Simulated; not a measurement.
# O8Co2N2, r2SCAN: a self-consistent calculation at fixed positions

Program: an electronic-structure code (development build), plane waves with its own PAW datasets. The cell is a known structure type with other elements put in, at an estimated volume. It was generated, and needn't be a real material.

## Input

Lengths are in Å, energies in eV and positions fractional. Keys for the starting density, mixing and convergence are left out.

```yaml
crystal:
  lattice:
    - [0.0, 5.41207378, 0.0]
    - [5.04203273, -2.70603689, 0.0]
    - [1.74582517, 0.0, -4.26311432]
  atoms:
    - { symbol: O, position: [0.1888, 0.1964, 0.968] }
    - { symbol: O, position: [0.9924, 0.8036, 0.532] }
    - { symbol: O, position: [0.8112, 0.8036, 0.032] }
    - { symbol: O, position: [0.0076, 0.1964, 0.468] }
    - { symbol: O, position: [0.4782, 0.2282, 0.5312] }
    - { symbol: O, position: [0.25, 0.7718, 0.9688] }
    - { symbol: O, position: [0.5218, 0.7718, 0.4688] }
    - { symbol: O, position: [0.75, 0.2282, 0.0312] }
    - { symbol: Co, position: [0.18801, 0.0, 0.75] }
    - { symbol: Co, position: [0.81199, 0.0, 0.25] }
    - { symbol: "N", position: [0.5, 0.5, 0.0] }
    - { symbol: "N", position: [0.0, 0.5, 0.5] }
kpoints:
  mp_grid: { grid: [4, 4, 4], shift: [0.0, 0.0, 0.0] }
magnetization:
  spin_polarized: false
scf:
  occupations: { method: cold, width: 0.0333 }
  lower_state_search: "off"
hamiltonian:
  pseudopotentials: { kind: paw }
  xc: r2scan
basis:
  ecutwfc: 500
```

## Result

- Free energy: -15547.4920 eV per cell, -1295.6243 eV per atom (its zero depends on the PAW datasets)
- Energy extrapolated to zero smearing: -15547.4918 eV per cell
- Valence electrons: 92
- k-points at the start of the run: 24
- Spin: not polarised

Electrons near each atom are the smooth valence density's integral over a sphere (radii in Å: O 0.95, Co 1.39, N 1.02). The spheres may overlap, only waves up to 11 Å⁻¹ are summed, and the values aren't ionic charges.

| Atom | Electrons |
|---|---|
| O 1 | 5.60 |
| O 2 | 5.60 |
| O 3 | 5.60 |
| O 4 | 5.60 |
| O 5 | 5.64 |
| O 6 | 5.64 |
| O 7 | 5.64 |
| O 8 | 5.64 |
| Co 9 | 20.48 |
| Co 10 | 20.48 |
| N 11 | 4.10 |
| N 12 | 4.10 |

Long-wave Fourier components of the smooth valence density, as its integral over the cell times exp(-iG·r), in electrons:

| h k l | d, Å | Re | Im |
|---|---|---|---|
| 1 0 0 | 4.682 | 15.0 | 0.00 |
| 1 -1 0 | 4.682 | 15.0 | 0.00 |
| 0 1 0 | 4.666 | 30.7 | 0.00 |
| 1 0 1 | 3.501 | 24.6 | 0.00 |
| 1 -1 -1 | 3.501 | -24.6 | 0.00 |
| 1 0 -1 | 2.890 | -28.5 | 0.00 |
| 1 -1 1 | 2.890 | 28.5 | 0.00 |
| 1 1 1 | 2.718 | 27.2 | 0.00 |
| 1 -2 -1 | 2.718 | -27.2 | 0.00 |
| 2 -1 0 | 2.706 | -17.6 | 0.00 |
| 1 1 0 | 2.697 | 10.8 | 0.00 |
| 1 -2 0 | 2.697 | 10.8 | 0.00 |
| 2 0 0 | 2.341 | -8.92 | 0.00 |
| 2 -2 0 | 2.341 | -8.92 | 0.00 |

This state isn't known to be the ground state.
